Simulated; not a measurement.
# NiLuC2, r2SCAN with spin-orbit coupling: a self-consistent calculation at fixed positions

Program: an electronic-structure code (development build), plane waves with its own PAW datasets. The cell is a known structure type with other elements put in, then strained and with its atoms displaced. It was generated, and needn't be a real material.

## Input

Lengths are in Å, energies in eV and positions fractional. Keys for the starting density, mixing and convergence are left out.

```yaml
crystal:
  lattice:
    - [-3.364752, 0.0615, 0.031929]
    - [0.011879, -2.187372, 2.798155]
    - [-0.066277, 2.311356, 2.890638]
  atoms:
    - { symbol: Ni, position: [0.528973, 0.634868, 0.601545], spin: 2, spin_axis: [-0.0179, 0.6244, 0.7809] }
    - { symbol: Lu, position: [0.017867, 0.017607, 0.979553] }
    - { symbol: C, position: [0.477318, 0.105129, 0.448225] }
    - { symbol: C, position: [0.482643, 0.475809, 0.116479] }
kpoints:
  mp_grid: { grid: [5, 5, 5], shift: [0.5, 0.0, 0.5] }
magnetization:
  noncollinear: true
  spin_orbit: true
scf:
  occupations: { method: cold, width: 0.1521 }
hamiltonian:
  pseudopotentials: { kind: paw_fr }
  xc: r2scan
basis:
  ecutwfc: 500
```

## Result

- Free energy: -21066.2497 eV per cell, -5266.5624 eV per atom (its zero depends on the PAW datasets)
- Energy extrapolated to zero smearing: -21066.2504 eV per cell
- Valence electrons: 51
- k-points at the start of the run: 125
- Spin: spinor wavefunctions, with every site's spin moment under 0.01 μB

Electrons near each atom are the smooth valence density's integral over a sphere (radii in Å: Ni 1.38, Lu 1.40, C 1.06). The spheres may overlap, only waves up to 11 Å⁻¹ are summed, and the values aren't ionic charges.

| Atom | Electrons |
|---|---|
| Ni 1 | 19.09 |
| Lu 2 | 23.14 |
| C 3 | 4.28 |
| C 4 | 4.08 |

Long-wave Fourier components of the smooth valence density, as its integral over the cell times exp(-iG·r), in electrons:

| h k l | d, Å | Re | Im |
|---|---|---|---|
| 0 0 1 | 3.599 | 6.41 | 8.49 |
| 0 1 0 | 3.455 | 8.35 | 6.83 |
| 1 0 0 | 3.363 | -1.01 | -0.14 |
| 0 1 1 | 2.842 | 13.7 | -11.0 |
| 1 0 1 | 2.507 | 23.8 | -6.88 |
| 1 -1 0 | 2.429 | 25.0 | 6.12 |
| 1 0 -1 | 2.410 | 25.7 | 0.16 |
| 1 1 0 | 2.391 | 20.6 | -12.2 |
| 0 1 -1 | 2.247 | 22.8 | -5.65 |
| 1 1 1 | 2.190 | 17.5 | 8.99 |
| 1 -1 -1 | 2.152 | 12.8 | -10.9 |
| 1 -1 1 | 1.899 | 3.10 | 1.46 |
| 1 1 -1 | 1.839 | 3.04 | -0.12 |
| 0 0 2 | 1.800 | 14.4 | -6.65 |

This state isn't known to be the ground state.
